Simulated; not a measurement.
# Li3In, a composed functional: a self-consistent calculation at fixed positions

Program: an electronic-structure code (development build), plane waves with its own PAW datasets. The cell is a crystal's, with a point defect. It was generated, and needn't be a real material.

## Input

Lengths are in Å, energies in eV and positions fractional. Keys for the starting density, mixing and convergence are left out.

```yaml
crystal:
  lattice:
    - [4.675086, 0.139699, 0.075248]
    - [-2.21656, 4.114389, -0.005589]
    - [-2.219347, 1.363176, 5.045581]
  atoms:
    - { symbol: Li, position: [0.969494, 0.004183, 0.988247] }
    - { symbol: Li, position: [0.427159, 0.640916, 0.215542] }
    - { symbol: Li, position: [0.597487, 0.392737, 0.808453] }
    - { symbol: In, position: [0.195869, 0.812129, 0.625722] }
kpoints:
  mp_grid: { grid: [3, 3, 2], shift: [0, 0, 0] }
magnetization:
  spin_polarized: false
scf:
  occupations: { method: fermi_dirac }
hamiltonian:
  pseudopotentials: { kind: paw }
  xc:
    exchange: pbe
    correlation: pbe
    exx: { coeff: 0.333, omega: 0.337 }
basis:
  ecutwfc: 420
```

## Result

The hybrid ran on the mesh above. Its free energy and density were then corrected to a 5×5×4 mesh, by adding the change that a PBE run showed between the two meshes.

- Free energy: -6217.3538 eV per cell, -1554.3385 eV per atom (its zero depends on the PAW datasets)
- Valence electrons: 22
- k-points at the start of the run: 10
- Spin: not polarised

Electrons near each atom are the smooth valence density's integral over a sphere (radii in Å: Li 1.40, In 1.40). The spheres may overlap, only waves up to 11 Å⁻¹ are summed, and the values aren't ionic charges.

| Atom | Electrons |
|---|---|
| Li 1 | 2.48 |
| Li 2 | 2.43 |
| Li 3 | 2.56 |
| In 4 | 11.34 |

Long-wave Fourier components of the smooth valence density, as its integral over the cell times exp(-iG·r), in electrons:

| h k l | d, Å | Re | Im |
|---|---|---|---|
| 0 0 1 | 5.070 | -3.72 | 7.51 |
| 1 0 0 | 4.067 | 1.61 | -8.18 |
| 0 1 0 | 4.015 | 2.72 | 8.90 |
| 1 -1 -1 | 3.829 | -0.98 | 8.99 |
| 0 1 1 | 3.684 | -4.31 | -3.56 |
| 1 0 -1 | 3.611 | -4.98 | 3.92 |
| 1 -1 0 | 3.553 | -3.54 | -5.27 |
| 1 0 1 | 2.862 | 2.22 | 7.17 |
| 0 1 -1 | 2.793 | 1.43 | -6.45 |
| 1 -1 -2 | 2.722 | 3.77 | -5.27 |
| 0 0 2 | 2.535 | -1.18 | -5.55 |
| 0 1 2 | 2.476 | 10.4 | -2.97 |
| 1 1 0 | 2.456 | 10.9 | -0.63 |
| 1 -1 1 | 2.440 | 10.9 | -0.03 |

This state isn't known to be the ground state.
